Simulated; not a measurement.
# Ni2S2, r2SCAN: a self-consistent calculation at fixed positions

Program: an electronic-structure code (development build), plane waves with its own PAW datasets. The cell is a known structure type with other elements put in, then strained and with its atoms displaced. It was generated, and needn't be a real material.

## Input

Lengths are in Å, energies in eV and positions fractional. Keys for the starting density, mixing and convergence are left out.

```yaml
crystal:
  lattice:
    - [3.266759, 0.03733, -0.059847]
    - [-1.601051, 2.951836, 0.058758]
    - [-0.091268, 0.050775, 5.015557]
  atoms:
    - { symbol: Ni, position: [0.938572, 0.945923, 0.023177], spin: 2.0 }
    - { symbol: Ni, position: [0.019041, 0.997223, 0.5043], spin: 2.0 }
    - { symbol: S, position: [0.347094, 0.630123, 0.319529], spin: 0.0 }
    - { symbol: S, position: [0.611662, 0.322357, 0.792325], spin: 0.0 }
kpoints:
  mp_grid: { grid: [6, 6, 4], shift: [0.0, 0.0, 0.0] }
magnetization:
  spin_polarized: true
scf:
  occupations: { method: fermi_dirac, width: 0.0212 }
hamiltonian:
  pseudopotentials: { kind: paw }
  xc: r2scan
basis:
  ecutwfc: 500
```

## Result

- Free energy: -13503.0468 eV per cell, -3375.7617 eV per atom (its zero depends on the PAW datasets)
- Energy extrapolated to zero smearing: -13503.0458 eV per cell
- Valence electrons: 48
- k-points at the start of the run: 76
- Spin: collinear
- Total spin moment of the cell: about 0.0 μB

Electrons near each atom are the smooth valence density's integral over a sphere (radii in Å: Ni 1.38, S 1.32). The spheres may overlap, only waves up to 11 Å⁻¹ are summed, and the values aren't ionic charges. The spin moments are the program's own, from other spheres that don't overlap.

| Atom | Electrons | Spin moment, μB |
|---|---|---|
| Ni 1 | 18.08 | 0.86 |
| Ni 2 | 18.47 | -0.78 |
| S 3 | 5.86 | -0.04 |
| S 4 | 5.69 | 0.01 |

Long-wave Fourier components of the smooth valence density, as its integral over the cell times exp(-iG·r), in electrons:

| h k l | d, Å | Re | Im |
|---|---|---|---|
| 0 0 1 | 5.012 | -0.87 | -1.64 |
| 0 1 0 | 2.970 | 23.4 | 4.31 |
| 1 0 0 | 2.889 | 22.3 | 3.00 |
| 1 -1 0 | 2.834 | 25.2 | -1.16 |
| 0 1 1 | 2.578 | 3.05 | 1.89 |
| 0 1 -1 | 2.532 | -3.97 | 3.91 |
| 1 0 -1 | 2.528 | 0.94 | 8.82 |
| 1 -1 -1 | 2.512 | -3.42 | 2.62 |
| 0 0 2 | 2.506 | 21.5 | -1.85 |
| 1 0 1 | 2.479 | -2.57 | 5.25 |
| 1 -1 1 | 2.424 | 3.15 | -0.41 |
| 0 1 2 | 1.935 | 20.9 | -0.12 |
| 1 -1 -2 | 1.917 | 20.1 | 2.77 |
| 1 0 -2 | 1.915 | 18.4 | 6.12 |

This state isn't known to be the ground state.
